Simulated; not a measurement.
# GaFe3O, r2SCAN +U: a self-consistent calculation at fixed positions

Program: an electronic-structure code (development build), plane waves with its own PAW datasets. The cell is a known structure type with other elements put in, then strained and with its atoms displaced. It was generated, and needn't be a real material.

## Input

Lengths are in Å, energies in eV and positions fractional. Keys for the starting density, mixing and convergence are left out.

```yaml
crystal:
  lattice:
    - [3.728554, 0.012266, -0.018196]
    - [0.012266, 3.886216, -0.018754]
    - [-0.018196, -0.018754, 3.682272]
  atoms:
    - { symbol: Ga, position: [0.955668, 0.018817, 0.985346] }
    - { symbol: Fe, position: [0.010327, 0.511853, 0.525179], spin: 4.0 }
    - { symbol: Fe, position: [0.545053, 0.024699, 0.495897], spin: -4.0 }
    - { symbol: Fe, position: [0.541822, 0.520562, 0.02003], spin: 4.0 }
    - { symbol: O, position: [0.566463, 0.506633, 0.477402] }
kpoints:
  mp_grid: { grid: [5, 5, 5], shift: [0.0, 0.5, 0.5] }
magnetization:
  spin_polarized: true
scf:
  occupations: { method: fermi_dirac, width: 0.0107 }
hamiltonian:
  pseudopotentials: { kind: paw }
  xc: r2scan
  hubbard:
    projectors: all-electron-ortho-atomic
    sites: [{ species: Fe, l: d, u_eff: 3.61 }]
basis:
  ecutwfc: 500
```

## Result

- Free energy: -17806.8900 eV per cell, -3561.3780 eV per atom (its zero depends on the PAW datasets)
- Energy extrapolated to zero smearing: -17806.8897 eV per cell
- Valence electrons: 67
- k-points at the start of the run: 63
- Spin: collinear
- Total spin moment of the cell: about 2.3 μB

Electrons near each atom are the smooth valence density's integral over a sphere (radii in Å: Ga 1.40, Fe 1.40, O 0.95). The spheres may overlap, only waves up to 11 Å⁻¹ are summed, and the values aren't ionic charges. The spin moments are the program's own, from other spheres that don't overlap.

| Atom | Electrons | Spin moment, μB |
|---|---|---|
| Ga 1 | 12.52 | -0.02 |
| Fe 2 | 16.79 | 2.09 |
| Fe 3 | 16.25 | -2.34 |
| Fe 4 | 16.79 | 2.06 |
| O 5 | 6.17 | -0.03 |

Long-wave Fourier components of the smooth valence density, as its integral over the cell times exp(-iG·r), in electrons:

| h k l | d, Å | Re | Im |
|---|---|---|---|
| 0 1 0 | 3.886 | -7.60 | -0.39 |
| 1 0 0 | 3.728 | -6.42 | 10.8 |
| 0 0 1 | 3.682 | -7.27 | 0.32 |
| 1 1 0 | 2.699 | 1.58 | 1.52 |
| 0 1 -1 | 2.686 | 1.64 | 0.35 |
| 1 -1 0 | 2.682 | 0.82 | 1.63 |
| 0 1 1 | 2.660 | 1.89 | 1.82 |
| 1 0 -1 | 2.633 | 0.66 | -3.37 |
| 1 0 1 | 2.607 | 1.75 | 5.63 |
| 1 1 -1 | 2.191 | 30.9 | -3.90 |
| 1 -1 -1 | 2.168 | 31.2 | 3.97 |
| 1 -1 1 | 2.167 | 30.1 | -0.40 |
| 1 1 1 | 2.163 | 28.8 | -7.94 |
| 0 2 0 | 1.943 | 33.6 | -7.71 |

A later search on this cell and these settings reached a state 4.5 meV per atom lower, so the state above isn't the ground state.
